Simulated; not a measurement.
# Sn4Gd4Co4, PBE: a self-consistent calculation at fixed positions

Program: an electronic-structure code (development build), plane waves with its own PAW datasets. The cell is a known structure type with other elements put in, then strained and with its atoms displaced. It was generated, and needn't be a real material.

## Input

Lengths are in Å, energies in eV and positions fractional. Keys for the starting density, mixing and convergence are left out.

```yaml
crystal:
  lattice:
    - [7.283971, -0.000375, 0.026125]
    - [-0.000232, 4.602935, 0.031807]
    - [0.027735, 0.054548, 7.745705]
  atoms:
    - { symbol: Sn, position: [0.301652, 0.256297, 0.418202] }
    - { symbol: Sn, position: [0.202308, 0.756333, 0.907675] }
    - { symbol: Sn, position: [0.815168, 0.24815, 0.101499] }
    - { symbol: Sn, position: [0.691562, 0.756003, 0.585504] }
    - { symbol: Gd, position: [0.997868, 0.248517, 0.707332] }
    - { symbol: Gd, position: [0.499329, 0.732445, 0.204459] }
    - { symbol: Gd, position: [0.494044, 0.255035, 0.803868] }
    - { symbol: Gd, position: [0.016971, 0.767551, 0.292781] }
    - { symbol: Co, position: [0.201392, 0.243812, 0.084318] }
    - { symbol: Co, position: [0.292673, 0.74416, 0.58622] }
    - { symbol: Co, position: [0.689399, 0.251964, 0.410111] }
    - { symbol: Co, position: [0.796472, 0.74237, 0.899734] }
kpoints:
  mp_grid: { grid: [3, 4, 3], shift: [0.0, 0.0, 0.0] }
magnetization:
  spin_polarized: false
scf:
  occupations: { method: fermi_dirac }
  lower_state_search: "off"
hamiltonian:
  pseudopotentials: { kind: paw }
  xc: pbe
basis:
  ecutwfc: 420
```

## Result

- Free energy: -81907.1728 eV per cell, -6825.5977 eV per atom (its zero depends on the PAW datasets)
- Energy extrapolated to zero smearing: -81905.4122 eV per cell
- Valence electrons: 196
- k-points at the start of the run: 19
- Spin: not polarised

Electrons near each atom are the smooth valence density's integral over a sphere (radii in Å: Sn 1.40, Gd 1.40, Co 1.39). The spheres may overlap, only waves up to 11 Å⁻¹ are summed, and the values aren't ionic charges.

| Atom | Electrons |
|---|---|
| Sn 1 | 12.45 |
| Sn 2 | 12.46 |
| Sn 3 | 12.40 |
| Sn 4 | 12.44 |
| Gd 5 | 15.86 |
| Gd 6 | 15.85 |
| Gd 7 | 15.85 |
| Gd 8 | 15.86 |
| Co 9 | 16.50 |
| Co 10 | 16.52 |
| Co 11 | 16.51 |
| Co 12 | 16.43 |

Long-wave Fourier components of the smooth valence density, as its integral over the cell times exp(-iG·r), in electrons:

| h k l | d, Å | Re | Im |
|---|---|---|---|
| 0 0 1 | 7.745 | -0.28 | 0.43 |
| 1 0 0 | 7.284 | -0.66 | -3.36 |
| 1 0 1 | 5.325 | 11.7 | -0.01 |
| 1 0 -1 | 5.287 | 12.9 | -0.77 |
| 0 1 0 | 4.603 | -0.64 | -0.19 |
| 0 1 1 | 3.981 | -2.96 | -1.77 |
| 0 1 -1 | 3.933 | 3.09 | -0.56 |
| 1 -1 0 | 3.891 | 2.88 | -0.34 |
| 1 1 0 | 3.891 | 4.42 | -0.69 |
| 0 0 2 | 3.873 | -1.91 | 1.90 |
| 2 0 0 | 3.642 | -25.4 | -3.09 |
| 1 1 1 | 3.499 | -15.0 | -8.56 |
| 1 -1 -1 | 3.488 | 14.9 | -1.33 |
| 1 -1 1 | 3.466 | 14.9 | 0.01 |

This state isn't known to be the ground state.
